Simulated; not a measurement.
# GeO4Hg2, PBE: a self-consistent calculation at fixed positions

Program: an electronic-structure code (development build), plane waves with its own PAW datasets. The system is an isolated atom, molecule or cluster in a periodic box.

## Input

Lengths are in Å, energies in eV and positions fractional. Keys for the starting density, mixing and convergence are left out.

```yaml
crystal:
  lattice:
    - [12.143594, 0.0, 0.0]
    - [0.0, 13.284168, 0.0]
    - [0.0, 0.0, 13.738387]
  atoms:
    - { symbol: Ge, position: [0.491998428, 0.454405573, 0.560766784], spin: 0.0 }
    - { symbol: O, position: [0.618749184, 0.50093906, 0.587477892], spin: 0.05 }
    - { symbol: O, position: [0.459478265, 0.333834007, 0.603226683], spin: -0.05 }
    - { symbol: O, position: [0.488111062, 0.467562678, 0.43495198], spin: 0.05 }
    - { symbol: O, position: [0.381250816, 0.522822022, 0.615462208], spin: -0.05 }
    - { symbol: Hg, position: [0.392540895, 0.666165993, 0.660903994], spin: -2.0 }
    - { symbol: Hg, position: [0.405118182, 0.377289609, 0.339096006], spin: -2.0 }
kpoints:
  mp_grid: { grid: [1, 1, 1], shift: [0.0, 0.0, 0.0] }
magnetization:
  spin_polarized: true
scf:
  occupations: { method: fermi_dirac, width: 0.0868 }
  lower_state_search: "off"
hamiltonian:
  pseudopotentials: { kind: paw }
  xc: pbe
basis:
  ecutwfc: 420
```

## Result

- Free energy: -34180.9669 eV per cell, -4882.9953 eV per atom (its zero depends on the PAW datasets)
- Valence electrons: 78
- Spin: collinear
- Total spin moment of the cell: about 0.0 μB

Electrons near each atom are the smooth valence density's integral over a sphere (radii in Å: Ge 1.40, O 0.95, Hg 1.40). The spheres may overlap, only waves up to 11 Å⁻¹ are summed, and the values aren't ionic charges. The spin moments are the program's own, from other spheres that don't overlap.

| Atom | Electrons | Spin moment, μB |
|---|---|---|
| Ge 1 | 15.15 | -0.01 |
| O 2 | 5.52 | 0.46 |
| O 3 | 5.46 | 0.55 |
| O 4 | 5.65 | -0.16 |
| O 5 | 5.62 | -0.14 |
| Hg 6 | 18.50 | -0.07 |
| Hg 7 | 18.47 | -0.07 |

Long-wave Fourier components of the smooth valence density, as its integral over the cell times exp(-iG·r), in electrons:

| h k l | d, Å | Re | Im |
|---|---|---|---|
| 0 0 1 | 13.738 | -53.1 | 13.5 |
| 0 1 0 | 13.284 | -57.4 | -6.19 |
| 1 0 0 | 12.144 | -64.8 | -25.3 |
| 0 1 1 | 9.550 | 19.9 | -1.51 |
| 0 1 -1 | 9.550 | 62.4 | 14.1 |
| 1 0 1 | 9.099 | 47.6 | 3.08 |
| 1 0 -1 | 9.099 | 42.5 | 23.9 |
| 1 1 0 | 8.963 | 49.9 | 22.5 |
| 1 -1 0 | 8.963 | 46.5 | 7.68 |
| 1 1 1 | 7.507 | -19.6 | 4.91 |
| 1 1 -1 | 7.507 | -51.8 | -34.7 |
| 1 -1 1 | 7.507 | -50.1 | -9.04 |
| 1 -1 -1 | 7.507 | -19.1 | 6.82 |
| 0 0 2 | 6.869 | 2.31 | -21.0 |

This state isn't known to be the ground state.
